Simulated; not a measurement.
# Ba2Cr2S2O2, r2SCAN: a self-consistent calculation at fixed positions

Program: an electronic-structure code (development build), plane waves with its own PAW datasets. The cell is a known structure type with other elements put in, at an estimated volume. It was generated, and needn't be a real material.

## Input

Lengths are in Å, energies in eV and positions fractional. Keys for the starting density, mixing and convergence are left out.

```yaml
crystal:
  lattice:
    - [3.93188582, 0.0, 0.0]
    - [1.96594241, -6.37836008, 0.0]
    - [0.0, 0.0, -6.07115577]
  atoms:
    - { symbol: Ba, position: [0.39205, 0.2159, 0.75] }
    - { symbol: Ba, position: [0.60795, 0.7841, 0.25] }
    - { symbol: Cr, position: [0.09778, 0.80444, 0.75] }
    - { symbol: Cr, position: [0.90222, 0.19556, 0.25] }
    - { symbol: S, position: [0.69394, 0.61212, 0.75] }
    - { symbol: S, position: [0.30606, 0.38788, 0.25] }
    - { symbol: O, position: [0.0, 0.0, 0.0] }
    - { symbol: O, position: [0.0, 0.0, 0.5] }
kpoints:
  mp_grid: { grid: [5, 3, 3], shift: [0.0, 0.5, 0.0] }
magnetization:
  spin_polarized: true
scf:
  occupations: { method: cold, width: 0.0209 }
hamiltonian:
  pseudopotentials: { kind: paw }
  xc: r2scan
basis:
  ecutwfc: 500
```

## Result

- Free energy: -21653.3489 eV per cell, -2706.6686 eV per atom (its zero depends on the PAW datasets)
- Energy extrapolated to zero smearing: -21653.3488 eV per cell
- Valence electrons: 72
- k-points at the start of the run: 16
- Spin: collinear
- Total spin moment of the cell: about 8.0 μB

Electrons near each atom are the smooth valence density's integral over a sphere (radii in Å: Ba 1.40, Cr 1.40, S 1.32, O 0.95). The spheres may overlap, only waves up to 11 Å⁻¹ are summed, and the values aren't ionic charges. The spin moments are the program's own, from other spheres that don't overlap.

| Atom | Electrons | Spin moment, μB |
|---|---|---|
| Ba 1 | 7.40 | 0.03 |
| Ba 2 | 7.40 | 0.03 |
| Cr 3 | 13.67 | 2.87 |
| Cr 4 | 13.67 | 2.87 |
| S 5 | 5.52 | -0.01 |
| S 6 | 5.52 | -0.01 |
| O 7 | 5.72 | 0.02 |
| O 8 | 5.72 | 0.02 |

Long-wave Fourier components of the smooth valence density, as its integral over the cell times exp(-iG·r), in electrons:

| h k l | d, Å | Re | Im |
|---|---|---|---|
| 0 1 0 | 6.378 | 15.2 | 0.00 |
| 0 1 1 | 4.397 | -15.6 | 0.00 |
| 0 1 -1 | 4.397 | 15.6 | 0.00 |
| 1 0 0 | 3.757 | 17.4 | 0.00 |
| 1 1 0 | 3.757 | 17.4 | 0.00 |
| 1 0 1 | 3.195 | 10.4 | 0.00 |
| 1 0 -1 | 3.195 | -10.4 | 0.00 |
| 1 1 1 | 3.195 | -10.4 | 0.00 |
| 1 1 -1 | 3.195 | 10.4 | 0.00 |
| 0 2 0 | 3.189 | -11.6 | 0.00 |
| 0 0 2 | 3.036 | -22.1 | 0.00 |
| 1 2 0 | 2.887 | 11.2 | 0.00 |
| 1 -1 0 | 2.887 | 11.2 | 0.00 |
| 0 2 1 | 2.823 | -4.07 | 0.00 |

This state isn't known to be the ground state.
